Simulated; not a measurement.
# S8Ca4B2, r2SCAN: a self-consistent calculation at fixed positions

Program: an electronic-structure code (development build), plane waves with its own PAW datasets. The cell is a known structure type with other elements put in, at an estimated volume. It was generated, and needn't be a real material.

## Input

Lengths are in Å, energies in eV and positions fractional. Keys for the starting density, mixing and convergence are left out.

```yaml
crystal:
  lattice:
    - [0.0, 5.436558, 5.436558]
    - [5.436558, 0.0, 5.436558]
    - [5.436558, 5.436558, 0.0]
  atoms:
    - { symbol: S, position: [0.377, 0.377, 0.377] }
    - { symbol: S, position: [0.381, 0.873, 0.873] }
    - { symbol: S, position: [0.377, 0.377, 0.869] }
    - { symbol: S, position: [0.873, 0.381, 0.873] }
    - { symbol: S, position: [0.869, 0.377, 0.377] }
    - { symbol: S, position: [0.873, 0.873, 0.873] }
    - { symbol: S, position: [0.377, 0.869, 0.377] }
    - { symbol: S, position: [0.873, 0.873, 0.381] }
    - { symbol: Ca, position: [0.625, 0.625, 0.625] }
    - { symbol: Ca, position: [0.125, 0.625, 0.625] }
    - { symbol: Ca, position: [0.625, 0.625, 0.125] }
    - { symbol: Ca, position: [0.625, 0.125, 0.625] }
    - { symbol: B, position: [0.0, 0.0, 0.0] }
    - { symbol: B, position: [0.25, 0.25, 0.25] }
kpoints:
  mp_grid: { grid: [3, 3, 3], shift: [0.0, 0.0, 0.0] }
magnetization:
  spin_polarized: false
scf:
  occupations: { method: fermi_dirac }
  lower_state_search: "off"
hamiltonian:
  pseudopotentials: { kind: paw }
  xc: r2scan
basis:
  ecutwfc: 500
```

## Result

- Free energy: -14856.3486 eV per cell, -1061.1678 eV per atom (its zero depends on the PAW datasets)
- Energy extrapolated to zero smearing: -14856.2130 eV per cell
- Valence electrons: 94
- k-points at the start of the run: 4
- Spin: not polarised

Electrons near each atom are the smooth valence density's integral over a sphere (radii in Å: S 1.32, Ca 1.40, B 1.15). The spheres may overlap, only waves up to 11 Å⁻¹ are summed, and the values aren't ionic charges.

| Atom | Electrons |
|---|---|
| S 1 | 5.24 |
| S 2 | 5.24 |
| S 3 | 5.24 |
| S 4 | 5.24 |
| S 5 | 5.24 |
| S 6 | 5.24 |
| S 7 | 5.24 |
| S 8 | 5.24 |
| Ca 9 | 8.61 |
| Ca 10 | 8.61 |
| Ca 11 | 8.61 |
| Ca 12 | 8.61 |
| B 13 | 1.93 |
| B 14 | 1.93 |

Long-wave Fourier components of the smooth valence density, as its integral over the cell times exp(-iG·r), in electrons:

| h k l | d, Å | Re | Im |
|---|---|---|---|
| 0 0 1 | 6.278 | -10.0 | 10.0 |
| 0 1 0 | 6.278 | -10.0 | 10.0 |
| 1 0 0 | 6.278 | -10.0 | 10.0 |
| 1 1 1 | 6.278 | -10.0 | -10.0 |
| 0 1 -1 | 3.844 | 2.78 | 0.00 |
| 1 0 -1 | 3.844 | 2.78 | 0.00 |
| 1 1 2 | 3.844 | 2.78 | 0.00 |
| 1 -1 0 | 3.844 | 2.78 | 0.00 |
| 1 2 1 | 3.844 | 2.78 | 0.00 |
| 2 1 1 | 3.844 | 2.78 | 0.00 |
| 0 1 2 | 3.278 | 9.68 | 9.68 |
| 0 2 1 | 3.278 | 9.68 | 9.68 |
| 1 0 2 | 3.278 | 9.68 | 9.68 |
| 1 1 -1 | 3.278 | 9.68 | -9.68 |

This state isn't known to be the ground state.
